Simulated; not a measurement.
# Pu2P2, PBE with spin-orbit coupling: a self-consistent calculation at fixed positions

Program: an electronic-structure code (development build), plane waves with its own PAW datasets. The cell is a known structure type with other elements put in, at an estimated volume. It was generated, and needn't be a real material.

## Input

Lengths are in Å, energies in eV and positions fractional. Keys for the starting density, mixing and convergence are left out.

```yaml
crystal:
  lattice:
    - [0.0, 2.837898, 2.837898]
    - [2.837898, 0.0, 2.837898]
    - [5.675796, 5.675796, 0.0]
  atoms:
    - { symbol: Pu, position: [0.0, 0.0, 0.0], spin: 5, spin_axis: [0.6906, -0.58513, 0.42508] }
    - { symbol: Pu, position: [0.0, 0.0, 0.5], spin: 5, spin_axis: [-0.25121, 0.37089, 0.89405] }
    - { symbol: P, position: [0.5, 0.5, 0.25] }
    - { symbol: P, position: [0.5, 0.5, 0.75] }
kpoints:
  mp_grid: { grid: [6, 6, 3], shift: [0.0, 0.0, 0.0] }
magnetization:
  noncollinear: true
  spin_orbit: true
scf:
  occupations: { method: fermi_dirac, width: 0.0977 }
hamiltonian:
  pseudopotentials: { kind: paw_fr }
  xc: pbe
basis:
  ecutwfc: 420
```

## Result

- Free energy: -31856.0904 eV per cell, -7964.0226 eV per atom (its zero depends on the PAW datasets)
- Energy extrapolated to zero smearing: -31855.9198 eV per cell
- Valence electrons: 42
- k-points at the start of the run: 56
- Spin: spinor wavefunctions
- Total spin moment of the cell: about (0.0, 0.0, 9.1) μB

Electrons near each atom are the smooth valence density's integral over a sphere (radii in Å: Pu 1.40, P 1.39). The spheres may overlap, only waves up to 11 Å⁻¹ are summed, and the values aren't ionic charges. The spin moments are the program's own, under a smooth weight round each atom that overlaps its neighbours', so an atom can show some of a neighbour's spin and they needn't add up to the total.

| Atom | Electrons | Spin moment (x, y, z), μB |
|---|---|---|
| Pu 1 | 13.21 | -0.01, 0.00, 3.81 |
| Pu 2 | 13.21 | -0.01, 0.01, 3.81 |
| P 3 | 4.71 | 0.00, 0.00, -0.07 |
| P 4 | 4.71 | 0.00, 0.00, -0.07 |

Long-wave Fourier components of the smooth valence density, as the integral over the cell of the density times exp(-iG·r), in electrons:

| h k l | d, Å | Re | Im |
|---|---|---|---|
| 0 0 2 | 3.277 | 12.1 | 0.00 |
| 0 1 0 | 3.277 | 12.1 | 0.00 |
| 1 0 0 | 3.277 | 12.1 | 0.00 |
| 1 1 2 | 3.277 | 12.1 | 0.00 |
| 0 1 2 | 2.838 | 16.9 | 0.00 |
| 1 0 2 | 2.838 | 16.9 | 0.00 |
| 1 1 0 | 2.838 | 16.8 | 0.00 |
| 0 1 -2 | 2.007 | 7.66 | 0.00 |
| 1 0 -2 | 2.007 | 7.66 | 0.00 |
| 1 1 4 | 2.007 | 7.73 | 0.00 |
| 1 2 2 | 2.007 | 7.66 | 0.00 |
| 1 -1 0 | 2.007 | 7.73 | 0.00 |
| 2 1 2 | 2.007 | 7.66 | 0.00 |
| 0 1 4 | 1.711 | 4.54 | 0.00 |

This state isn't known to be the ground state. An open f shell has many self-consistent states, and a run often ends in a higher one.
